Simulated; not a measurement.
# Ta2O5, BLYP: a self-consistent calculation at fixed positions

Program: an electronic-structure code (development build), plane waves with its own PAW datasets. The cell matches entry 2102124 of the Crystallography Open Database, at 1.000 times its volume per atom.

## Input

Lengths are in Å, energies in eV and positions fractional. Keys for the starting density, mixing and convergence are left out.

```yaml
crystal:
  lattice:
    - [2.6126, 2.34955, 0.0]
    - [2.6126, -2.34955, 0.0]
    - [1.82822, 0.0, -5.56057]
  atoms:
    - { symbol: Ta, position: [0.2172, 0.2172, 0.7304] }
    - { symbol: Ta, position: [0.7828, 0.7828, 0.2696] }
    - { symbol: O, position: [0.353, 0.025, 0.066] }
    - { symbol: O, position: [0.975, 0.647, 0.934] }
    - { symbol: O, position: [0.771, 0.409, 0.677] }
    - { symbol: O, position: [0.591, 0.229, 0.323] }
    - { symbol: O, position: [0.201, 0.799, 0.5] }
kpoints:
  mp_grid: { grid: [5, 5, 3], shift: [0.0, 0.0, 0.5] }
magnetization:
  spin_polarized: false
scf:
  occupations: { method: fermi_dirac, width: 0.0121 }
  lower_state_search: "off"
hamiltonian:
  pseudopotentials: { kind: paw }
  xc: blyp
basis:
  ecutwfc: 420
```

## Result

- Free energy: -22760.2269 eV per cell, -3251.4610 eV per atom (its zero depends on the PAW datasets)
- Energy extrapolated to zero smearing: -22760.2269 eV per cell
- Valence electrons: 56
- k-points at the start of the run: 24
- Spin: not polarised

Electrons near each atom are the smooth valence density's integral over a sphere (radii in Å: Ta 1.40, O 0.95). The spheres may overlap, only waves up to 11 Å⁻¹ are summed, and the values aren't ionic charges.

| Atom | Electrons |
|---|---|
| Ta 1 | 12.01 |
| Ta 2 | 12.01 |
| O 3 | 5.78 |
| O 4 | 5.78 |
| O 5 | 6.03 |
| O 6 | 6.03 |
| O 7 | 5.84 |

Long-wave Fourier components of the smooth valence density, as its integral over the cell times exp(-iG·r), in electrons:

| h k l | d, Å | Re | Im |
|---|---|---|---|
| 0 0 1 | 5.561 | -2.67 | 0.00 |
| 0 1 0 | 3.413 | 2.88 | 0.33 |
| 1 0 0 | 3.413 | 2.88 | -0.33 |
| 0 1 1 | 3.235 | 11.1 | -5.65 |
| 1 0 1 | 3.235 | 11.1 | 5.65 |
| 0 0 2 | 2.780 | -6.47 | 0.00 |
| 0 1 -1 | 2.665 | -6.41 | 7.71 |
| 1 0 -1 | 2.665 | -6.41 | -7.71 |
| 1 1 1 | 2.587 | -1.27 | 0.00 |
| 1 1 0 | 2.482 | -7.55 | 0.00 |
| 0 1 2 | 2.425 | -1.93 | 7.60 |
| 1 0 2 | 2.425 | -1.93 | -7.60 |
| 1 -1 0 | 2.350 | -2.05 | -14.4 |
| 1 1 2 | 2.229 | -3.65 | 0.00 |

This state isn't known to be the ground state.
